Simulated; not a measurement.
# IrRb2F6, PBE: a self-consistent calculation at fixed positions

Program: an electronic-structure code (development build), plane waves with its own PAW datasets. The cell is strained, with displaced atoms. It was generated, and needn't be a real material.

## Input

Lengths are in Å, energies in eV and positions fractional. Keys for the starting density, mixing and convergence are left out.

```yaml
crystal:
  lattice:
    - [2.995783, 5.156447, -0.023136]
    - [-2.96718, 5.139934, 0.107236]
    - [-0.104657, 0.038978, 4.792298]
  atoms:
    - { symbol: Ir, position: [0.017276, 0.997744, 0.532807] }
    - { symbol: Rb, position: [0.653285, 0.680636, 0.174934] }
    - { symbol: Rb, position: [0.328879, 0.315591, 0.7913] }
    - { symbol: F, position: [0.170208, 0.149103, 0.296055] }
    - { symbol: F, position: [0.668485, 0.169101, 0.295553] }
    - { symbol: F, position: [0.156309, 0.679506, 0.2519] }
    - { symbol: F, position: [0.335638, 0.845887, 0.759665] }
    - { symbol: F, position: [0.819974, 0.8685, 0.719035] }
    - { symbol: F, position: [0.832712, 0.290891, 0.727192] }
kpoints:
  mp_grid: { grid: [4, 4, 4], shift: [0.0, 0.5, 0.5] }
magnetization:
  spin_polarized: false
scf:
  occupations: { method: fermi_dirac }
  lower_state_search: "off"
hamiltonian:
  pseudopotentials: { kind: paw }
  xc: pbe
basis:
  ecutwfc: 420
```

## Result

- Free energy: -23322.2171 eV per cell, -2591.3575 eV per atom (its zero depends on the PAW datasets)
- Energy extrapolated to zero smearing: -23322.0895 eV per cell
- Valence electrons: 77
- k-points at the start of the run: 32
- Spin: not polarised

Electrons near each atom are the smooth valence density's integral over a sphere (radii in Å: Ir 1.40, Rb 1.40, F 0.96). The spheres may overlap, only waves up to 11 Å⁻¹ are summed, and the values aren't ionic charges.

| Atom | Electrons |
|---|---|
| Ir 1 | 16.49 |
| Rb 2 | 7.47 |
| Rb 3 | 7.47 |
| F 4 | 6.72 |
| F 5 | 6.65 |
| F 6 | 6.64 |
| F 7 | 6.72 |
| F 8 | 6.73 |
| F 9 | 6.77 |

Long-wave Fourier components of the smooth valence density, as its integral over the cell times exp(-iG·r), in electrons:

| h k l | d, Å | Re | Im |
|---|---|---|---|
| 1 0 0 | 5.171 | 12.8 | -1.39 |
| 1 1 0 | 5.148 | 15.1 | -0.88 |
| 0 1 0 | 5.144 | 18.8 | -1.03 |
| 0 0 1 | 4.788 | -13.9 | 3.36 |
| 0 1 1 | 3.588 | -13.6 | 8.27 |
| 1 0 -1 | 3.567 | -12.0 | -1.68 |
| 1 1 1 | 3.535 | -11.5 | 1.61 |
| 1 1 -1 | 3.478 | -14.2 | -2.96 |
| 1 0 1 | 3.462 | -15.6 | 1.52 |
| 0 1 -1 | 3.427 | -14.8 | -0.65 |
| 2 1 0 | 2.982 | 6.61 | 1.53 |
| 1 -1 0 | 2.979 | 6.82 | 0.33 |
| 1 2 0 | 2.966 | 7.90 | -2.72 |
| 2 0 0 | 2.585 | -10.1 | -2.70 |

This state isn't known to be the ground state.
